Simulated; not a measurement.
# Zn4Ga4, PBE with spin-orbit coupling: a self-consistent calculation at fixed positions

Program: an electronic-structure code (development build), plane waves with its own PAW datasets. The cell is a known structure type with other elements put in, then strained and with its atoms displaced. It was generated, and needn't be a real material.

## Input

Lengths are in Å, energies in eV and positions fractional. Keys for the starting density, mixing and convergence are left out.

```yaml
crystal:
  lattice:
    - [5.941885, 0.04938, 0.122774]
    - [0.048376, 5.585947, 0.085261]
    - [0.065657, 0.046542, 3.321176]
  atoms:
    - { symbol: Zn, position: [0.178964, 0.009392, 0.244706] }
    - { symbol: Zn, position: [0.848167, 0.974342, 0.758697] }
    - { symbol: Zn, position: [0.698952, 0.465483, 0.767068] }
    - { symbol: Zn, position: [0.316357, 0.486567, 0.202327] }
    - { symbol: Ga, position: [0.568863, 0.192237, 0.291489] }
    - { symbol: Ga, position: [0.40917, 0.75954, 0.756888] }
    - { symbol: Ga, position: [0.111448, 0.324188, 0.779001] }
    - { symbol: Ga, position: [0.907062, 0.692618, 0.194516] }
kpoints:
  mp_grid: { grid: [3, 3, 5], shift: [0.0, 0.5, 0.5] }
magnetization:
  noncollinear: true
  spin_orbit: true
scf:
  occupations: { method: fermi_dirac, width: 0.0953 }
hamiltonian:
  pseudopotentials: { kind: paw_fr }
  xc: pbe
basis:
  ecutwfc: 420
```

## Result

- Free energy: -28403.6093 eV per cell, -3550.4512 eV per atom (its zero depends on the PAW datasets)
- Energy extrapolated to zero smearing: -28403.5725 eV per cell
- Valence electrons: 100
- k-points at the start of the run: 23
- Spin: spinor wavefunctions, with every site's spin moment under 0.01 μB

Electrons near each atom are the smooth valence density's integral over a sphere (radii in Å: Zn 1.40, Ga 1.40). The spheres may overlap, only waves up to 11 Å⁻¹ are summed, and the values aren't ionic charges.

| Atom | Electrons |
|---|---|
| Zn 1 | 11.77 |
| Zn 2 | 11.81 |
| Zn 3 | 11.80 |
| Zn 4 | 12.24 |
| Ga 5 | 12.38 |
| Ga 6 | 12.42 |
| Ga 7 | 12.62 |
| Ga 8 | 12.53 |

Long-wave Fourier components of the smooth valence density, as its integral over the cell times exp(-iG·r), in electrons:

| h k l | d, Å | Re | Im |
|---|---|---|---|
| 1 0 0 | 5.938 | 1.38 | -3.05 |
| 0 1 0 | 5.584 | -4.32 | -0.89 |
| 1 1 0 | 4.101 | 3.83 | 3.89 |
| 1 -1 0 | 4.035 | 8.26 | -1.61 |
| 0 0 1 | 3.318 | 7.36 | 1.07 |
| 2 0 0 | 2.969 | -5.67 | 3.33 |
| 1 0 1 | 2.947 | -5.90 | 0.05 |
| 0 1 1 | 2.889 | -7.18 | -0.15 |
| 1 0 -1 | 2.848 | 15.0 | -3.64 |
| 0 1 -1 | 2.817 | -3.15 | 7.28 |
| 0 2 0 | 2.792 | 4.08 | 2.91 |
| 1 1 1 | 2.643 | 20.6 | 4.58 |
| 2 1 0 | 2.639 | -26.1 | 1.07 |
| 2 -1 0 | 2.604 | 34.4 | -2.66 |

This state isn't known to be the ground state.
